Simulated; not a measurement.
# Ti3Pd5, a composed functional: a self-consistent calculation at fixed positions

Program: an electronic-structure code (development build), plane waves with its own PAW datasets. The cell matches entry 1522190 of the Crystallography Open Database, at 0.979 times its volume per atom.

## Input

Lengths are in Å, energies in eV and positions fractional. Keys for the starting density, mixing and convergence are left out.

```yaml
crystal:
  lattice:
    - [3.239962, 0.0, 0.0]
    - [0.0, 3.239962, 0.0]
    - [0.0, 0.0, 11.355257]
  atoms:
    - { symbol: Ti, position: [0.5, 0.5, 0.125] }
    - { symbol: Ti, position: [0.5, 0.5, 0.875] }
    - { symbol: Pd, position: [0.0, 0.0, 0.25] }
    - { symbol: Pd, position: [0.0, 0.0, 0.75] }
    - { symbol: Pd, position: [0.0, 0.0, 0.0] }
    - { symbol: Pd, position: [0.5, 0.5, 0.375] }
    - { symbol: Pd, position: [0.5, 0.5, 0.625] }
    - { symbol: Ti, position: [0.0, 0.0, 0.5] }
kpoints:
  mp_grid: { grid: [3, 3, 1], shift: [0, 0, 0] }
magnetization:
  spin_polarized: false
scf:
  occupations: { method: fermi_dirac }
hamiltonian:
  pseudopotentials: { kind: paw }
  xc:
    exchange: pbe
    correlation: pbe
    exx: { coeff: 0.361, omega: 0.278 }
basis:
  ecutwfc: 420
```

## Result

The hybrid ran on the mesh above. Its free energy and density were then corrected to a 6×6×2 mesh, by adding the change that a PBE run showed between the two meshes.

- Free energy: -42384.0163 eV per cell, -5298.0020 eV per atom (its zero depends on the PAW datasets)
- Valence electrons: 126
- k-points at the start of the run: 3
- Spin: not polarised

Electrons near each atom are the smooth valence density's integral over a sphere (radii in Å: Ti 1.40, Pd 1.40). The spheres may overlap, only waves up to 11 Å⁻¹ are summed, and the values aren't ionic charges.

| Atom | Electrons |
|---|---|
| Ti 1 | 10.84 |
| Ti 2 | 10.84 |
| Pd 3 | 17.56 |
| Pd 4 | 17.56 |
| Pd 5 | 17.66 |
| Pd 6 | 17.57 |
| Pd 7 | 17.57 |
| Ti 8 | 10.78 |

Long-wave Fourier components of the smooth valence density, as its integral over the cell times exp(-iG·r), in electrons:

| h k l | d, Å | Re | Im |
|---|---|---|---|
| 0 0 1 | 11.355 | -2.47 | 0.00 |
| 0 0 2 | 5.678 | -5.72 | 0.00 |
| 0 0 3 | 3.785 | 12.4 | 0.00 |
| 0 1 0 | 3.240 | 4.75 | 0.00 |
| 1 0 0 | 3.240 | 4.75 | 0.00 |
| 0 1 1 | 3.116 | 11.3 | 0.00 |
| 0 1 -1 | 3.116 | 11.3 | 0.00 |
| 1 0 1 | 3.116 | 11.3 | 0.00 |
| 1 0 -1 | 3.116 | 11.3 | 0.00 |
| 0 0 4 | 2.839 | 4.32 | 0.00 |
| 0 1 2 | 2.814 | -4.38 | 0.00 |
| 0 1 -2 | 2.814 | -4.38 | 0.00 |
| 1 0 2 | 2.814 | -4.38 | 0.00 |
| 1 0 -2 | 2.814 | -4.38 | 0.00 |

This state isn't known to be the ground state.
